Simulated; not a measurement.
# S4AlMo2, PBE: a self-consistent calculation at fixed positions

Program: an electronic-structure code (development build), plane waves with its own PAW datasets. The cell is a known structure type with other elements put in, then strained and with its atoms displaced. It was generated, and needn't be a real material.

## Input

Lengths are in Å, energies in eV and positions fractional. Keys for the starting density, mixing and convergence are left out.

```yaml
crystal:
  lattice:
    - [0.077003, 3.484768, -0.04321]
    - [5.95394, 0.141561, 0.002312]
    - [-2.644257, 1.756466, -6.011312]
  atoms:
    - { symbol: S, position: [0.360841, 0.916316, 0.210722] }
    - { symbol: S, position: [0.637651, 0.985748, 0.723192] }
    - { symbol: Al, position: [0.987494, 0.978388, 0.003233] }
    - { symbol: S, position: [0.896577, 0.493809, 0.240112] }
    - { symbol: S, position: [0.077955, 0.512811, 0.811417] }
    - { symbol: Mo, position: [0.313701, 0.67908, 0.400661] }
    - { symbol: Mo, position: [0.871915, 0.233335, 0.4769] }
kpoints:
  mp_grid: { grid: [5, 4, 3], shift: [0.5, 0.0, 0.0] }
magnetization:
  spin_polarized: false
scf:
  occupations: { method: fermi_dirac }
  lower_state_search: "off"
hamiltonian:
  pseudopotentials: { kind: paw }
  xc: pbe
basis:
  ecutwfc: 420
```

## Result

- Free energy: -14058.0331 eV per cell, -2008.2904 eV per atom (its zero depends on the PAW datasets)
- Energy extrapolated to zero smearing: -14057.9383 eV per cell
- Valence electrons: 55
- k-points at the start of the run: 31
- Spin: not polarised

Electrons near each atom are the smooth valence density's integral over a sphere (radii in Å: S 1.32, Al 1.40, Mo 1.40). The spheres may overlap, only waves up to 11 Å⁻¹ are summed, and the values aren't ionic charges.

| Atom | Electrons |
|---|---|
| S 1 | 5.83 |
| S 2 | 5.34 |
| Al 3 | 2.22 |
| S 4 | 6.00 |
| S 5 | 5.21 |
| Mo 6 | 13.28 |
| Mo 7 | 12.50 |

Long-wave Fourier components of the smooth valence density, as its integral over the cell times exp(-iG·r), in electrons:

| h k l | d, Å | Re | Im |
|---|---|---|---|
| 0 0 1 | 5.987 | -16.8 | -8.83 |
| 0 1 0 | 5.427 | -2.73 | 2.15 |
| 0 1 -1 | 5.225 | -3.00 | 0.06 |
| 0 1 1 | 3.389 | 5.84 | 5.40 |
| 1 0 1 | 3.366 | -6.72 | 0.10 |
| 1 0 0 | 3.320 | 4.36 | -1.34 |
| 0 1 -2 | 3.243 | 4.47 | 0.08 |
| 1 1 0 | 3.064 | 7.79 | -5.42 |
| 0 0 2 | 2.994 | 0.76 | 9.09 |
| 0 2 -1 | 2.971 | 14.1 | 2.04 |
| 1 -1 1 | 2.947 | 6.81 | -6.21 |
| 1 1 1 | 2.781 | -18.4 | -2.58 |
| 0 2 0 | 2.714 | -3.33 | -4.74 |
| 1 1 -1 | 2.677 | -4.76 | 9.54 |

This state isn't known to be the ground state.
